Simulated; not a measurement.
# Ge6Gd2, PBE: a self-consistent calculation at fixed positions

Program: an electronic-structure code (development build), plane waves with its own PAW datasets. The cell is a known structure type with other elements put in, then strained and with its atoms displaced. It was generated, and needn't be a real material.

## Input

Lengths are in Å, energies in eV and positions fractional. Keys for the starting density, mixing and convergence are left out.

```yaml
crystal:
  lattice:
    - [-3.977624, 0.100755, -0.093546]
    - [0.101882, -4.144293, 0.013703]
    - [0.185802, 2.037852, 10.40701]
  atoms:
    - { symbol: Ge, position: [0.490351, 0.903168, 0.828488] }
    - { symbol: Ge, position: [0.985045, 0.254406, 0.542646] }
    - { symbol: Gd, position: [0.519972, 0.79878, 0.544884] }
    - { symbol: Ge, position: [0.506398, 0.169638, 0.309891] }
    - { symbol: Gd, position: [0.989081, 0.977424, 0.01046] }
    - { symbol: Ge, position: [0.994447, 0.648133, 0.247667] }
    - { symbol: Ge, position: [0.501725, 0.559635, 0.092675] }
    - { symbol: Ge, position: [0.981281, 0.376765, 0.779363] }
kpoints:
  mp_grid: { grid: [5, 5, 2], shift: [0.5, 0.5, 0.5] }
magnetization:
  spin_polarized: false
scf:
  occupations: { method: fermi_dirac }
  lower_state_search: "off"
hamiltonian:
  pseudopotentials: { kind: paw }
  xc: pbe
basis:
  ecutwfc: 420
```

## Result

- Free energy: -44421.8502 eV per cell, -5552.7313 eV per atom (its zero depends on the PAW datasets)
- Energy extrapolated to zero smearing: -44421.0679 eV per cell
- Valence electrons: 120
- k-points at the start of the run: 25
- Spin: not polarised

Electrons near each atom are the smooth valence density's integral over a sphere (radii in Å: Ge 1.40, Gd 1.40). The spheres may overlap, only waves up to 11 Å⁻¹ are summed, and the values aren't ionic charges.

| Atom | Electrons |
|---|---|
| Ge 1 | 12.88 |
| Ge 2 | 13.10 |
| Gd 3 | 15.97 |
| Ge 4 | 12.64 |
| Gd 5 | 16.04 |
| Ge 6 | 12.88 |
| Ge 7 | 12.99 |
| Ge 8 | 12.77 |

Long-wave Fourier components of the smooth valence density, as its integral over the cell times exp(-iG·r), in electrons:

| h k l | d, Å | Re | Im |
|---|---|---|---|
| 0 0 1 | 10.405 | 2.99 | -1.07 |
| 0 0 2 | 5.203 | 3.28 | -4.66 |
| 0 1 0 | 4.064 | 6.12 | 4.93 |
| 0 1 -1 | 4.057 | -2.29 | 1.73 |
| 1 0 0 | 3.971 | 0.05 | 5.12 |
| 1 0 -1 | 3.768 | 6.11 | -6.56 |
| 1 0 1 | 3.654 | 4.92 | 3.01 |
| 0 1 1 | 3.563 | 4.91 | 16.6 |
| 0 1 -2 | 3.548 | 6.91 | -8.31 |
| 0 0 3 | 3.468 | -12.3 | 8.91 |
| 1 0 -2 | 3.229 | -1.46 | 4.74 |
| 1 0 2 | 3.089 | 0.99 | -1.91 |
| 0 1 2 | 2.942 | 21.0 | 17.2 |
| 0 1 -3 | 2.928 | 15.8 | -19.1 |

This state isn't known to be the ground state.
